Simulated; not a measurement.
# PdBi2Br6, r2SCAN: a self-consistent calculation at fixed positions

Program: an electronic-structure code (development build), plane waves with its own PAW datasets. The cell is disordered. It was generated, and needn't be a real material.

## Input

Lengths are in Å, energies in eV and positions fractional. Keys for the starting density, mixing and convergence are left out.

```yaml
crystal:
  lattice:
    - [6.681493, -0.452349, -0.756355]
    - [1.589608, 6.155315, 0.427898]
    - [-0.841543, -0.549305, 6.358024]
  atoms:
    - { symbol: Pd, position: [0.966245, 0.324888, 0.353834] }
    - { symbol: Bi, position: [0.661259, 0.596623, 0.75955] }
    - { symbol: Bi, position: [0.635964, 0.120042, 0.958648] }
    - { symbol: Br, position: [0.224085, 0.462145, 0.797245] }
    - { symbol: Br, position: [0.426455, 0.343108, 0.34431] }
    - { symbol: Br, position: [0.118726, 0.072548, 0.963667] }
    - { symbol: Br, position: [0.487449, 0.751687, 0.174077] }
    - { symbol: Br, position: [0.167394, 0.758296, 0.43052] }
    - { symbol: Br, position: [0.76209, 0.977188, 0.516259] }
kpoints:
  mp_grid: { grid: [3, 3, 3], shift: [0.5, 0.5, 0.0] }
magnetization:
  spin_polarized: false
scf:
  occupations: { method: fermi_dirac }
  lower_state_search: "off"
hamiltonian:
  pseudopotentials: { kind: paw }
  xc: r2scan
basis:
  ecutwfc: 500
```

## Result

- Free energy: -48562.3541 eV per cell, -5395.8171 eV per atom (its zero depends on the PAW datasets)
- Energy extrapolated to zero smearing: -48562.2038 eV per cell
- Valence electrons: 90
- k-points at the start of the run: 14
- Spin: not polarised

Electrons near each atom are the smooth valence density's integral over a sphere (radii in Å: Pd 1.40, Bi 1.40, Br 1.40). The spheres may overlap, only waves up to 11 Å⁻¹ are summed, and the values aren't ionic charges.

| Atom | Electrons |
|---|---|
| Pd 1 | 16.83 |
| Bi 2 | 12.49 |
| Bi 3 | 12.50 |
| Br 4 | 5.97 |
| Br 5 | 5.97 |
| Br 6 | 5.97 |
| Br 7 | 5.99 |
| Br 8 | 5.94 |
| Br 9 | 5.98 |

Long-wave Fourier components of the smooth valence density, as its integral over the cell times exp(-iG·r), in electrons:

| h k l | d, Å | Re | Im |
|---|---|---|---|
| 1 0 0 | 6.457 | -1.44 | 11.5 |
| 0 1 0 | 6.273 | -5.96 | -12.2 |
| 0 0 1 | 6.257 | -1.17 | -2.10 |
| 1 0 -1 | 5.121 | -6.88 | 13.0 |
| 1 1 0 | 4.934 | 1.12 | -7.45 |
| 0 1 -1 | 4.448 | 20.5 | 0.68 |
| 0 1 1 | 4.412 | 0.18 | -4.01 |
| 1 1 -1 | 4.271 | 6.48 | 5.20 |
| 1 -1 0 | 4.163 | -4.45 | 15.2 |
| 1 0 1 | 4.052 | -21.1 | -8.36 |
| 1 -1 -1 | 3.720 | -8.31 | -17.6 |
| 1 1 1 | 3.571 | -5.31 | 3.85 |
| 1 -1 1 | 3.258 | 8.46 | 7.68 |
| 2 0 0 | 3.229 | 3.85 | -14.5 |

This state isn't known to be the ground state.
